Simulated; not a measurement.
# Dy2H4, PBE: a self-consistent calculation at fixed positions

Program: an electronic-structure code (development build), plane waves with its own PAW datasets. The cell is a known structure type with other elements put in, at an estimated volume. It was generated, and needn't be a real material.

## Input

Lengths are in Å, energies in eV and positions fractional. Keys for the starting density, mixing and convergence are left out.

```yaml
crystal:
  lattice:
    - [0.0, 3.4335691, 3.4335691]
    - [3.4335691, 0.0, 3.4335691]
    - [3.4335691, 3.4335691, 0.0]
  atoms:
    - { symbol: Dy, position: [0.0, 0.0, 0.0], spin: 5.0 }
    - { symbol: Dy, position: [0.25, 0.25, 0.25], spin: -5.0 }
    - { symbol: H, position: [0.625, 0.625, 0.625], spin: 0.0 }
    - { symbol: H, position: [0.125, 0.625, 0.625], spin: 0.0 }
    - { symbol: H, position: [0.625, 0.625, 0.125], spin: 0.0 }
    - { symbol: H, position: [0.625, 0.125, 0.625], spin: 0.0 }
kpoints:
  mp_grid: { grid: [5, 5, 5], shift: [0.0, 0.0, 0.0] }
magnetization:
  spin_polarized: true
scf:
  occupations: { method: fermi_dirac, width: 0.0254 }
hamiltonian:
  pseudopotentials: { kind: paw }
  xc: pbe
basis:
  ecutwfc: 420
```

## Result

- Free energy: -21271.4433 eV per cell, -3545.2405 eV per atom (its zero depends on the PAW datasets)
- Energy extrapolated to zero smearing: -21271.4372 eV per cell
- Valence electrons: 44
- k-points at the start of the run: 63 (the crystal's symmetry wasn't imposed)
- Spin: collinear
- Total spin moment of the cell: about 0.0 μB

Electrons near each atom are the smooth valence density's integral over a sphere (radii in Å: Dy 1.40, H 0.66). The spheres may overlap, only waves up to 11 Å⁻¹ are summed, and the values aren't ionic charges. The spin moments are the program's own, from other spheres that don't overlap.

| Atom | Electrons | Spin moment, μB |
|---|---|---|
| Dy 1 | 17.91 | 4.35 |
| Dy 2 | 17.91 | -4.35 |
| H 3 | 0.54 | 0.00 |
| H 4 | 0.54 | 0.00 |
| H 5 | 0.54 | 0.00 |
| H 6 | 0.54 | 0.00 |

Long-wave Fourier components of the smooth valence density, as the integral over the cell of the density times exp(-iG·r), in electrons:

| h k l | d, Å | Re | Im |
|---|---|---|---|
| 0 0 1 | 3.965 | 13.6 | -13.6 |
| 0 1 0 | 3.965 | 13.6 | -13.6 |
| 1 0 0 | 3.965 | 13.6 | -13.6 |
| 1 1 1 | 3.965 | 13.6 | 13.6 |
| 0 1 -1 | 2.428 | 21.4 | 0.00 |
| 1 0 -1 | 2.428 | 21.4 | 0.00 |
| 1 1 2 | 2.428 | 21.4 | 0.00 |
| 1 -1 0 | 2.428 | 21.4 | 0.00 |
| 1 2 1 | 2.428 | 21.4 | 0.00 |
| 2 1 1 | 2.428 | 21.4 | 0.01 |
| 0 1 2 | 2.071 | 9.70 | 9.70 |
| 0 2 1 | 2.071 | 9.70 | 9.70 |
| 1 0 2 | 2.071 | 9.70 | 9.66 |
| 1 1 -1 | 2.071 | 9.66 | -9.70 |

This state isn't known to be the ground state. An open f shell has many self-consistent states, and a run often ends in a higher one.
